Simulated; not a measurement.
# LaPb3, r2SCAN: a self-consistent calculation at fixed positions

Program: an electronic-structure code (development build), plane waves with its own PAW datasets. The cell matches entry 1539569 of the Crystallography Open Database, at 1.047 times its volume per atom.

## Input

Lengths are in Å, energies in eV and positions fractional. Keys for the starting density, mixing and convergence are left out.

```yaml
crystal:
  lattice:
    - [5.01750549, 0.0, 0.0]
    - [0.0, 5.01750549, 0.0]
    - [0.0, 0.0, 5.01750549]
  atoms:
    - { symbol: La, position: [0.0, 0.0, 0.0] }
    - { symbol: Pb, position: [0.0, 0.5, 0.5] }
    - { symbol: Pb, position: [0.5, 0.0, 0.5] }
    - { symbol: Pb, position: [0.5, 0.5, 0.0] }
kpoints:
  mp_grid: { grid: [4, 4, 4], shift: [0.5, 0.5, 0.5] }
magnetization:
  spin_polarized: false
scf:
  occupations: { method: fermi_dirac }
  lower_state_search: "off"
hamiltonian:
  pseudopotentials: { kind: paw }
  xc: r2scan
basis:
  ecutwfc: 500
```

## Result

- Free energy: -42029.5167 eV per cell, -10507.3792 eV per atom (its zero depends on the PAW datasets)
- Energy extrapolated to zero smearing: -42029.4802 eV per cell
- Valence electrons: 53
- k-points at the start of the run: 4
- Spin: not polarised

Electrons near each atom are the smooth valence density's integral over a sphere (radii in Å: La 1.40, Pb 1.40). The spheres may overlap, only waves up to 11 Å⁻¹ are summed, and the values aren't ionic charges.

| Atom | Electrons |
|---|---|
| La 1 | 8.15 |
| Pb 2 | 12.03 |
| Pb 3 | 12.03 |
| Pb 4 | 12.03 |

Long-wave Fourier components of the smooth valence density, as its integral over the cell times exp(-iG·r), in electrons:

| h k l | d, Å | Re | Im |
|---|---|---|---|
| 0 0 1 | 5.018 | -3.65 | 0.00 |
| 0 1 0 | 5.018 | -3.65 | 0.00 |
| 1 0 0 | 5.018 | -3.65 | 0.00 |
| 0 1 1 | 3.548 | -3.77 | 0.00 |
| 0 1 -1 | 3.548 | -3.77 | 0.00 |
| 1 0 1 | 3.548 | -3.77 | 0.00 |
| 1 0 -1 | 3.548 | -3.77 | 0.00 |
| 1 1 0 | 3.548 | -3.77 | 0.00 |
| 1 -1 0 | 3.548 | -3.77 | 0.00 |
| 1 1 1 | 2.897 | 25.3 | 0.00 |
| 1 1 -1 | 2.897 | 25.3 | 0.00 |
| 1 -1 1 | 2.897 | 25.3 | 0.00 |
| 1 -1 -1 | 2.897 | 25.3 | 0.00 |
| 0 0 2 | 2.509 | 20.8 | 0.00 |

This state isn't known to be the ground state.
